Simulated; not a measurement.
# Si2Mn2Gd, a composed functional: a self-consistent calculation at fixed positions

Program: an electronic-structure code (development build), plane waves with its own PAW datasets. The cell is a known structure type with other elements put in, at an estimated volume. It was generated, and needn't be a real material.

## Input

Lengths are in Å, energies in eV and positions fractional. Keys for the starting density, mixing and convergence are left out.

```yaml
crystal:
  lattice:
    - [0.0, 4.16026163, 0.0]
    - [4.16026163, 0.0, 0.0]
    - [2.08013081, 2.08013081, -4.94769969]
  atoms:
    - { symbol: Si, position: [0.3708, 0.3708, 0.2584] }
    - { symbol: Si, position: [0.6292, 0.6292, 0.7416] }
    - { symbol: Mn, position: [0.25, 0.75, 0.5] }
    - { symbol: Mn, position: [0.75, 0.25, 0.5] }
    - { symbol: Gd, position: [0.0, 0.0, 0.0] }
kpoints:
  mp_grid: { grid: [5, 5, 4], shift: [0.0, 0.0, 0.0] }
magnetization:
  spin_polarized: false
scf:
  occupations: { method: fermi_dirac }
  lower_state_search: "off"
hamiltonian:
  pseudopotentials: { kind: paw }
  xc:
    exchange: { pbe: { weight: 1.0, kappa: 0.977, mu: 0.159 } }
    correlation: lda
basis:
  ecutwfc: 420
```

## Result

- Free energy: -18421.1239 eV per cell, -3684.2248 eV per atom (its zero depends on the PAW datasets)
- Energy extrapolated to zero smearing: -18420.6761 eV per cell
- Valence electrons: 56
- k-points at the start of the run: 33
- Spin: not polarised

Electrons near each atom are the smooth valence density's integral over a sphere (radii in Å: Si 1.40, Mn 1.40, Gd 1.40). The spheres may overlap, only waves up to 11 Å⁻¹ are summed, and the values aren't ionic charges.

| Atom | Electrons |
|---|---|
| Si 1 | 3.67 |
| Si 2 | 3.67 |
| Mn 3 | 14.72 |
| Mn 4 | 14.72 |
| Gd 5 | 15.83 |

Long-wave Fourier components of the smooth valence density, as its integral over the cell times exp(-iG·r), in electrons:

| h k l | d, Å | Re | Im |
|---|---|---|---|
| 0 0 1 | 4.948 | -12.0 | 0.00 |
| 0 1 1 | 3.835 | 10.0 | 0.00 |
| 1 0 1 | 3.835 | 10.0 | 0.00 |
| 0 1 0 | 3.835 | 10.0 | 0.00 |
| 1 0 0 | 3.835 | 10.0 | 0.00 |
| 1 1 1 | 2.942 | -8.18 | 0.00 |
| 1 -1 0 | 2.942 | -8.18 | 0.00 |
| 0 1 2 | 2.585 | 10.2 | 0.00 |
| 0 1 -1 | 2.585 | 10.2 | 0.00 |
| 1 0 2 | 2.585 | 10.2 | 0.00 |
| 1 0 -1 | 2.585 | 10.2 | 0.00 |
| 1 1 0 | 2.529 | 27.4 | 0.00 |
| 1 1 2 | 2.529 | 27.4 | 0.00 |
| 1 -1 1 | 2.529 | 27.4 | 0.00 |

This state isn't known to be the ground state.
